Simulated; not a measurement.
# KO2Cu, a composed functional: a self-consistent calculation at fixed positions

Program: an electronic-structure code (development build), plane waves with its own PAW datasets. The cell is a slab in vacuum. It was generated, and needn't be a real material.

## Input

Lengths are in Å, energies in eV and positions fractional. Keys for the starting density, mixing and convergence are left out.

```yaml
crystal:
  lattice:
    - [3.109613, 0.0, 0.0]
    - [1.559476, -5.942382, 0.0]
    - [0.0, 0.0, 12.515168]
  atoms:
    - { symbol: K, position: [0.44529, 0.539465, 0.041121] }
    - { symbol: O, position: [0.095157, 0.181719, 0.174962] }
    - { symbol: O, position: [0.216095, 0.784536, 0.243323] }
    - { symbol: Cu, position: [0.656386, 0.991572, 0.201079] }
kpoints:
  mp_grid: { grid: [6, 3, 1], shift: [0.0, 0.0, 0.0] }
magnetization:
  spin_polarized: false
scf:
  occupations: { method: fermi_dirac }
  lower_state_search: "off"
hamiltonian:
  pseudopotentials: { kind: paw }
  xc: { exchange: r2scan, correlation: pbe }
basis:
  ecutwfc: 500
```

## Result

- Free energy: -9306.0767 eV per cell, -2326.5192 eV per atom (its zero depends on the PAW datasets)
- Energy extrapolated to zero smearing: -9306.0733 eV per cell
- Valence electrons: 40
- k-points at the start of the run: 10
- Spin: not polarised

Electrons near each atom are the smooth valence density's integral over a sphere (radii in Å: K 1.40, O 0.95, Cu 1.40). The spheres may overlap, only waves up to 11 Å⁻¹ are summed, and the values aren't ionic charges.

| Atom | Electrons |
|---|---|
| K 1 | 7.81 |
| O 2 | 5.54 |
| O 3 | 5.45 |
| Cu 4 | 18.78 |

Long-wave Fourier components of the smooth valence density, as its integral over the cell times exp(-iG·r), in electrons:

| h k l | d, Å | Re | Im |
|---|---|---|---|
| 0 0 1 | 12.515 | 16.6 | -31.5 |
| 0 0 2 | 6.258 | -17.0 | -19.1 |
| 0 1 0 | 5.942 | 13.9 | 3.05 |
| 0 1 1 | 5.368 | 2.00 | -18.0 |
| 0 1 -1 | 5.368 | -2.48 | 17.5 |
| 0 1 2 | 4.309 | -23.3 | -9.95 |
| 0 1 -2 | 4.309 | -18.8 | 6.53 |
| 0 0 3 | 4.172 | -14.2 | 11.1 |
| 0 1 3 | 3.414 | -21.6 | 18.1 |
| 0 1 -3 | 3.414 | -14.6 | -10.1 |
| 0 0 4 | 3.129 | 10.6 | 14.4 |
| 1 1 0 | 3.009 | 0.17 | 7.50 |
| 1 0 0 | 3.008 | -8.04 | 3.30 |
| 0 2 0 | 2.971 | 11.7 | -2.36 |

This state isn't known to be the ground state.
